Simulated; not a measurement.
# In4N4, revPBE: a self-consistent calculation at fixed positions

Program: an electronic-structure code (development build), plane waves with its own PAW datasets. The cell is strained, with displaced atoms. It was generated, and needn't be a real material.

## Input

Lengths are in Å, energies in eV and positions fractional. Keys for the starting density, mixing and convergence are left out.

```yaml
crystal:
  lattice:
    - [5.14968, 2.97531, 0.012762]
    - [-1.71281, 2.968814, -0.005449]
    - [0.014672, -0.001668, 5.525722]
  atoms:
    - { symbol: In, position: [0.161733, 0.507322, 0.993273] }
    - { symbol: In, position: [0.666422, 0.999303, 0.990195] }
    - { symbol: In, position: [0.340561, 0.007164, 0.508281] }
    - { symbol: In, position: [0.825133, 0.521403, 0.508154] }
    - { symbol: "N", position: [0.174494, 0.505844, 0.391915] }
    - { symbol: "N", position: [0.66176, 0.991199, 0.373882] }
    - { symbol: "N", position: [0.322136, 0.004367, 0.882526] }
    - { symbol: "N", position: [0.842418, 0.500019, 0.887717] }
kpoints:
  mp_grid: { grid: [3, 5, 3], shift: [0.5, 0.0, 0.0] }
magnetization:
  spin_polarized: false
scf:
  occupations: { method: gaussian, width: 0.0597 }
  lower_state_search: "off"
hamiltonian:
  pseudopotentials: { kind: paw }
  xc: revpbe
basis:
  ecutwfc: 420
```

## Result

- Free energy: -23953.1796 eV per cell, -2994.1475 eV per atom (its zero depends on the PAW datasets)
- Energy extrapolated to zero smearing: -23953.1796 eV per cell
- Valence electrons: 72
- k-points at the start of the run: 23
- Spin: not polarised

Electrons near each atom are the smooth valence density's integral over a sphere (radii in Å: In 1.40, N 1.02). The spheres may overlap, only waves up to 11 Å⁻¹ are summed, and the values aren't ionic charges.

| Atom | Electrons |
|---|---|
| In 1 | 12.04 |
| In 2 | 11.91 |
| In 3 | 12.05 |
| In 4 | 11.89 |
| N 5 | 4.93 |
| N 6 | 4.99 |
| N 7 | 5.02 |
| N 8 | 5.04 |

Long-wave Fourier components of the smooth valence density, as the integral over the cell of the density times exp(-iG·r), in electrons:

| h k l | d, Å | Re | Im |
|---|---|---|---|
| 1 0 0 | 5.947 | -0.45 | 0.17 |
| 0 0 1 | 5.526 | 0.05 | 2.09 |
| 1 0 1 | 4.057 | 1.74 | 0.48 |
| 1 0 -1 | 4.040 | 1.17 | -0.53 |
| 0 1 0 | 3.428 | 0.07 | 1.41 |
| 2 0 0 | 2.974 | -21.8 | -0.33 |
| 1 1 0 | 2.970 | -23.1 | 0.71 |
| 1 -1 0 | 2.969 | -21.0 | -0.88 |
| 0 1 -1 | 2.917 | -0.11 | -0.53 |
| 0 1 1 | 2.909 | 0.35 | -0.62 |
| 0 0 2 | 2.763 | 29.4 | 13.0 |
| 2 0 1 | 2.623 | -6.63 | -16.0 |
| 1 -1 1 | 2.621 | 5.70 | 14.6 |
| 1 1 -1 | 2.617 | -6.14 | 15.3 |

This state isn't known to be the ground state.
